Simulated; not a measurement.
# Ca2W2O8, PBE with spin-orbit coupling: a self-consistent calculation at fixed positions

Program: an electronic-structure code (development build), plane waves with its own PAW datasets. The cell is strained, with displaced atoms. It was generated, and needn't be a real material.

## Input

Lengths are in Å, energies in eV and positions fractional. Keys for the starting density, mixing and convergence are left out.

```yaml
crystal:
  lattice:
    - [0.059952, 5.518404, -0.138136]
    - [5.422025, 0.059952, -0.039655]
    - [2.784002, 2.939011, -5.720857]
  atoms:
    - { symbol: Ca, position: [0.87169, 0.631512, 0.745617] }
    - { symbol: Ca, position: [0.12964, 0.375084, 0.254015] }
    - { symbol: W, position: [0.367328, 0.129216, 0.752372] }
    - { symbol: W, position: [0.628785, 0.880348, 0.2437] }
    - { symbol: O, position: [0.218387, 0.357855, 0.581121] }
    - { symbol: O, position: [0.85579, 0.210002, 0.084398] }
    - { symbol: O, position: [0.696987, 0.053506, 0.577529] }
    - { symbol: O, position: [0.556564, 0.717482, 0.0809] }
    - { symbol: O, position: [0.78151, 0.626038, 0.422725] }
    - { symbol: O, position: [0.138863, 0.800857, 0.916273] }
    - { symbol: O, position: [0.298339, 0.932448, 0.42575] }
    - { symbol: O, position: [0.431213, 0.289794, 0.918825] }
kpoints:
  mp_grid: { grid: [4, 4, 3], shift: [0.5, 0.5, 0.5] }
magnetization:
  noncollinear: true
  spin_orbit: true
scf:
  occupations: { method: fermi_dirac, width: 0.0194 }
hamiltonian:
  pseudopotentials: { kind: paw_fr }
  xc: pbe
basis:
  ecutwfc: 420
```

## Result

- Free energy: -29003.7703 eV per cell, -2416.9809 eV per atom (its zero depends on the PAW datasets)
- Energy extrapolated to zero smearing: -29003.7703 eV per cell
- Valence electrons: 96
- k-points at the start of the run: 24
- Spin: spinor wavefunctions, with every site's spin moment under 0.01 μB

Electrons near each atom are the smooth valence density's integral over a sphere (radii in Å: Ca 1.40, W 1.40, O 0.95). The spheres may overlap, only waves up to 11 Å⁻¹ are summed, and the values aren't ionic charges.

| Atom | Electrons |
|---|---|
| Ca 1 | 8.40 |
| Ca 2 | 8.40 |
| W 3 | 13.59 |
| W 4 | 13.43 |
| O 5 | 5.74 |
| O 6 | 5.74 |
| O 7 | 5.73 |
| O 8 | 5.70 |
| O 9 | 5.66 |
| O 10 | 5.75 |
| O 11 | 5.76 |
| O 12 | 5.71 |

Long-wave Fourier components of the smooth valence density, as its integral over the cell times exp(-iG·r), in electrons:

| h k l | d, Å | Re | Im |
|---|---|---|---|
| 0 0 1 | 5.626 | -0.17 | 0.22 |
| 1 0 1 | 5.053 | 8.58 | 0.19 |
| 0 1 1 | 4.911 | 7.91 | 0.14 |
| 0 1 0 | 4.857 | 7.62 | -0.18 |
| 1 0 0 | 4.852 | -8.15 | -0.51 |
| 1 1 1 | 3.907 | 0.43 | -0.29 |
| 1 -1 0 | 3.824 | 0.89 | -0.02 |
| 1 1 2 | 3.281 | 27.5 | -0.03 |
| 1 -1 1 | 3.201 | 28.2 | 1.98 |
| 1 0 2 | 3.178 | 9.81 | 0.62 |
| 1 1 0 | 3.141 | -26.9 | 0.01 |
| 1 -1 -1 | 3.126 | -26.5 | -1.14 |
| 0 1 2 | 3.105 | -8.27 | -0.20 |
| 0 1 -1 | 3.064 | -8.04 | -0.21 |

This state isn't known to be the ground state.
